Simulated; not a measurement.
# Ta4Ge4, PBE: a self-consistent calculation at fixed positions

Program: an electronic-structure code (development build), plane waves with its own PAW datasets. The cell is a known structure type with other elements put in, then strained and with its atoms displaced. It was generated, and needn't be a real material.

## Input

Lengths are in Å, energies in eV and positions fractional. Keys for the starting density, mixing and convergence are left out.

```yaml
crystal:
  lattice:
    - [3.7584, 0.033236, 0.021908]
    - [0.059637, 6.662475, 0.103329]
    - [0.030112, 0.079152, 5.009176]
  atoms:
    - { symbol: Ta, position: [0.035222, 0.483573, 0.021079] }
    - { symbol: Ta, position: [0.442788, 0.515953, 0.502687] }
    - { symbol: Ge, position: [0.986315, 0.796189, 0.661726] }
    - { symbol: Ge, position: [0.974082, 0.248124, 0.628539] }
    - { symbol: Ge, position: [0.512506, 0.256845, 0.074465] }
    - { symbol: Ge, position: [0.486221, 0.716907, 0.103721] }
    - { symbol: Ta, position: [0.527443, 0.991323, 0.542713] }
    - { symbol: Ta, position: [0.989061, 0.01323, 0.005053] }
kpoints:
  mp_grid: { grid: [5, 3, 4], shift: [0.5, 0.0, 0.5] }
magnetization:
  spin_polarized: false
scf:
  occupations: { method: fermi_dirac, width: 0.025 }
  lower_state_search: "off"
hamiltonian:
  pseudopotentials: { kind: paw }
  xc: pbe
basis:
  ecutwfc: 420
```

## Result

- Free energy: -56904.0854 eV per cell, -7113.0107 eV per atom (its zero depends on the PAW datasets)
- Energy extrapolated to zero smearing: -56904.0814 eV per cell
- Valence electrons: 108
- k-points at the start of the run: 30
- Spin: not polarised

Electrons near each atom are the smooth valence density's integral over a sphere (radii in Å: Ta 1.40, Ge 1.40). The spheres may overlap, only waves up to 11 Å⁻¹ are summed, and the values aren't ionic charges.

| Atom | Electrons |
|---|---|
| Ta 1 | 11.73 |
| Ta 2 | 11.36 |
| Ge 3 | 14.00 |
| Ge 4 | 13.69 |
| Ge 5 | 13.71 |
| Ge 6 | 13.61 |
| Ta 7 | 11.60 |
| Ta 8 | 11.68 |

Long-wave Fourier components of the smooth valence density, as its integral over the cell times exp(-iG·r), in electrons:

| h k l | d, Å | Re | Im |
|---|---|---|---|
| 0 1 0 | 6.659 | 0.69 | -1.14 |
| 0 0 1 | 5.007 | 5.91 | 7.39 |
| 0 1 1 | 4.063 | -3.37 | 5.40 |
| 0 1 -1 | 3.943 | -3.97 | -9.67 |
| 1 0 0 | 3.758 | 0.44 | -0.17 |
| 0 2 0 | 3.330 | -9.41 | 1.76 |
| 1 1 0 | 3.297 | 7.93 | 3.96 |
| 1 -1 0 | 3.248 | 2.82 | 8.94 |
| 1 0 1 | 3.022 | -4.99 | 21.3 |
| 1 0 -1 | 2.989 | -0.19 | -23.8 |
| 0 2 1 | 2.813 | -10.5 | -7.28 |
| 1 1 1 | 2.787 | -1.38 | 0.83 |
| 0 2 -1 | 2.734 | 1.92 | -0.86 |
| 1 -1 -1 | 2.732 | -1.66 | -4.31 |

This state isn't known to be the ground state.
